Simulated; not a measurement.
# MgCl2, a composed functional: a self-consistent calculation at fixed positions

Program: an electronic-structure code (development build), plane waves with its own PAW datasets. The cell is a known structure type with other elements put in, then strained and with its atoms displaced. It was generated, and needn't be a real material.

## Input

Lengths are in Å, energies in eV and positions fractional. Keys for the starting density, mixing and convergence are left out.

```yaml
crystal:
  lattice:
    - [3.786311, -0.01878, 0.010236]
    - [-1.90942, 3.240613, -0.028126]
    - [0.016818, -0.043652, 6.048213]
  atoms:
    - { symbol: Mg, position: [0.032434, 0.043562, 0.009314] }
    - { symbol: Cl, position: [0.365276, 0.684726, 0.255458] }
    - { symbol: Cl, position: [0.674969, 0.282327, 0.777331] }
kpoints:
  mp_grid: { grid: [6, 6, 3], shift: [0.5, 0.5, 0.0] }
magnetization:
  spin_polarized: false
scf:
  occupations: { method: fermi_dirac }
  lower_state_search: "off"
hamiltonian:
  pseudopotentials: { kind: paw }
  xc: { exchange: { pbe: 0.63, rpbe: 0.37 }, correlation: lyp }
basis:
  ecutwfc: 420
```

## Result

- Free energy: -4095.7246 eV per cell, -1365.2415 eV per atom (its zero depends on the PAW datasets)
- Energy extrapolated to zero smearing: -4095.7246 eV per cell
- Valence electrons: 24
- k-points at the start of the run: 54
- Spin: not polarised

Electrons near each atom are the smooth valence density's integral over a sphere (radii in Å: Mg 1.40, Cl 1.28). The spheres may overlap, only waves up to 11 Å⁻¹ are summed, and the values aren't ionic charges.

| Atom | Electrons |
|---|---|
| Mg 1 | 8.86 |
| Cl 2 | 6.23 |
| Cl 3 | 6.25 |

Long-wave Fourier components of the smooth valence density, as its integral over the cell times exp(-iG·r), in electrons:

| h k l | d, Å | Re | Im |
|---|---|---|---|
| 0 0 1 | 6.048 | 9.52 | -0.61 |
| 1 -1 0 | 3.281 | 2.46 | 1.65 |
| 1 0 0 | 3.253 | 2.70 | -0.91 |
| 0 1 0 | 3.231 | 4.62 | -2.23 |
| 0 0 2 | 3.024 | 0.16 | 0.61 |
| 1 -1 1 | 2.898 | 11.6 | -1.53 |
| 1 -1 -1 | 2.870 | 1.35 | 1.63 |
| 1 0 -1 | 2.868 | 12.0 | -1.12 |
| 0 1 -1 | 2.867 | 0.45 | -2.85 |
| 1 0 1 | 2.861 | 1.06 | -0.49 |
| 0 1 1 | 2.833 | 12.5 | -2.25 |
| 1 -1 2 | 2.237 | 8.82 | -1.52 |
| 0 1 -2 | 2.224 | 6.53 | -0.83 |
| 1 0 -2 | 2.217 | 8.79 | -0.33 |

This state isn't known to be the ground state.
